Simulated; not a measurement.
# Cu4PdYb, PBE: a self-consistent calculation at fixed positions

Program: an electronic-structure code (development build), plane waves with its own PAW datasets. The cell is a known structure type with other elements put in, at an estimated volume. It was generated, and needn't be a real material.

## Input

Lengths are in Å, energies in eV and positions fractional. Keys for the starting density, mixing and convergence are left out.

```yaml
crystal:
  lattice:
    - [0.0, 3.421834, 3.421834]
    - [3.421834, 0.0, 3.421834]
    - [3.421834, 3.421834, 0.0]
  atoms:
    - { symbol: Cu, position: [0.37413, 0.37413, 0.37413] }
    - { symbol: Cu, position: [0.87761, 0.37413, 0.37413] }
    - { symbol: Cu, position: [0.37413, 0.37413, 0.87761] }
    - { symbol: Cu, position: [0.37413, 0.87761, 0.37413] }
    - { symbol: Pd, position: [0.0, 0.0, 0.0] }
    - { symbol: Yb, position: [0.75, 0.75, 0.75] }
kpoints:
  mp_grid: { grid: [5, 5, 5], shift: [0.0, 0.0, 0.0] }
magnetization:
  spin_polarized: false
scf:
  occupations: { method: fermi_dirac, width: 0.1027 }
  lower_state_search: "off"
hamiltonian:
  pseudopotentials: { kind: paw }
  xc: pbe
basis:
  ecutwfc: 420
```

## Result

- Free energy: -47270.0119 eV per cell, -7878.3353 eV per atom (its zero depends on the PAW datasets)
- Energy extrapolated to zero smearing: -47269.9393 eV per cell
- Valence electrons: 118
- k-points at the start of the run: 10
- Spin: not polarised

Electrons near each atom are the smooth valence density's integral over a sphere (radii in Å: Cu 1.40, Pd 1.40, Yb 1.40). The spheres may overlap, only waves up to 11 Å⁻¹ are summed, and the values aren't ionic charges.

| Atom | Electrons |
|---|---|
| Cu 1 | 18.96 |
| Cu 2 | 18.96 |
| Cu 3 | 18.96 |
| Cu 4 | 18.96 |
| Pd 5 | 17.39 |
| Yb 6 | 22.33 |

Long-wave Fourier components of the smooth valence density, as its integral over the cell times exp(-iG·r), in electrons:

| h k l | d, Å | Re | Im |
|---|---|---|---|
| 0 0 1 | 3.951 | -8.55 | -4.33 |
| 0 1 0 | 3.951 | -8.55 | -4.33 |
| 1 0 0 | 3.951 | -8.55 | -4.33 |
| 1 1 1 | 3.951 | -8.55 | 4.33 |
| 0 1 1 | 3.422 | -5.50 | 0.00 |
| 1 0 1 | 3.422 | -5.50 | 0.00 |
| 1 1 0 | 3.422 | -5.50 | 0.00 |
| 0 1 -1 | 2.420 | 23.7 | 0.00 |
| 1 0 -1 | 2.420 | 23.7 | 0.00 |
| 1 1 2 | 2.420 | 23.7 | 0.00 |
| 1 -1 0 | 2.420 | 23.7 | 0.00 |
| 1 2 1 | 2.420 | 23.7 | 0.00 |
| 2 1 1 | 2.420 | 23.7 | 0.00 |
| 0 1 2 | 2.063 | 24.2 | -28.6 |

This state isn't known to be the ground state.
